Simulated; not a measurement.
# Cl2O8Cu4As2, r2SCAN: a self-consistent calculation at fixed positions

Program: an electronic-structure code (development build), plane waves with its own PAW datasets. The cell is strained, with displaced atoms. It was generated, and needn't be a real material.

## Input

Lengths are in Å, energies in eV and positions fractional. Keys for the starting density, mixing and convergence are left out.

```yaml
crystal:
  lattice:
    - [6.96835, -0.027202, -0.047664]
    - [-0.026063, 6.73031, -0.100562]
    - [-0.131776, -0.074832, 5.067973]
  atoms:
    - { symbol: Cl, position: [0.231674, 0.220785, 0.819593] }
    - { symbol: Cl, position: [0.748419, 0.750915, 0.200048] }
    - { symbol: O, position: [0.170163, 0.542382, 0.289847] }
    - { symbol: O, position: [0.809933, 0.046203, 0.673053] }
    - { symbol: O, position: [0.800581, 0.464823, 0.691468] }
    - { symbol: O, position: [0.194706, 0.970885, 0.305955] }
    - { symbol: Cu, position: [0.983075, 0.993262, 0.014408] }
    - { symbol: Cu, position: [0.993161, 0.49813, 0.992471] }
    - { symbol: O, position: [0.455984, 0.765712, 0.694969] }
    - { symbol: O, position: [0.568333, 0.255066, 0.338914] }
    - { symbol: O, position: [0.0697, 0.745574, 0.75897] }
    - { symbol: O, position: [0.936572, 0.233315, 0.295215] }
    - { symbol: Cu, position: [0.255699, 0.261788, 0.357654] }
    - { symbol: Cu, position: [0.730539, 0.727181, 0.630011] }
    - { symbol: As, position: [0.260662, 0.739052, 0.517093] }
    - { symbol: As, position: [0.748201, 0.25569, 0.498972] }
kpoints:
  mp_grid: { grid: [3, 3, 4], shift: [0.5, 0.5, 0.0] }
magnetization:
  spin_polarized: false
scf:
  occupations: { method: fermi_dirac }
  lower_state_search: "off"
hamiltonian:
  pseudopotentials: { kind: paw }
  xc: r2scan
basis:
  ecutwfc: 500
```

## Result

- Free energy: -42960.1646 eV per cell, -2685.0103 eV per atom (its zero depends on the PAW datasets)
- Energy extrapolated to zero smearing: -42959.9624 eV per cell
- Valence electrons: 168
- k-points at the start of the run: 19
- Spin: not polarised

Electrons near each atom are the smooth valence density's integral over a sphere (radii in Å: Cl 1.28, O 0.95, Cu 1.40, As 1.40). The spheres may overlap, only waves up to 11 Å⁻¹ are summed, and the values aren't ionic charges.

| Atom | Electrons |
|---|---|
| Cl 1 | 6.22 |
| Cl 2 | 6.27 |
| O 3 | 5.70 |
| O 4 | 5.73 |
| O 5 | 5.83 |
| O 6 | 5.59 |
| Cu 7 | 18.30 |
| Cu 8 | 18.44 |
| O 9 | 5.81 |
| O 10 | 6.07 |
| O 11 | 5.64 |
| O 12 | 5.76 |
| Cu 13 | 18.42 |
| Cu 14 | 18.76 |
| As 15 | 15.58 |
| As 16 | 17.51 |

Long-wave Fourier components of the smooth valence density, as its integral over the cell times exp(-iG·r), in electrons:

| h k l | d, Å | Re | Im |
|---|---|---|---|
| 1 0 0 | 6.965 | 40.6 | 3.59 |
| 0 1 0 | 6.728 | -3.18 | 0.10 |
| 0 0 1 | 5.065 | -22.8 | -0.38 |
| 1 -1 0 | 4.860 | 6.58 | 1.28 |
| 1 1 0 | 4.818 | -6.61 | -3.64 |
| 1 0 -1 | 4.162 | 59.5 | 0.86 |
| 0 1 -1 | 4.106 | 33.7 | 4.96 |
| 1 0 1 | 4.034 | 10.7 | -4.35 |
| 0 1 1 | 3.990 | -28.6 | -0.17 |
| 1 1 -1 | 3.571 | -15.8 | 3.72 |
| 1 -1 -1 | 3.509 | 6.98 | 3.13 |
| 1 -1 1 | 3.504 | 7.17 | -5.79 |
| 2 0 0 | 3.482 | -29.1 | -0.33 |
| 1 1 1 | 3.416 | -1.22 | 3.87 |

This state isn't known to be the ground state.
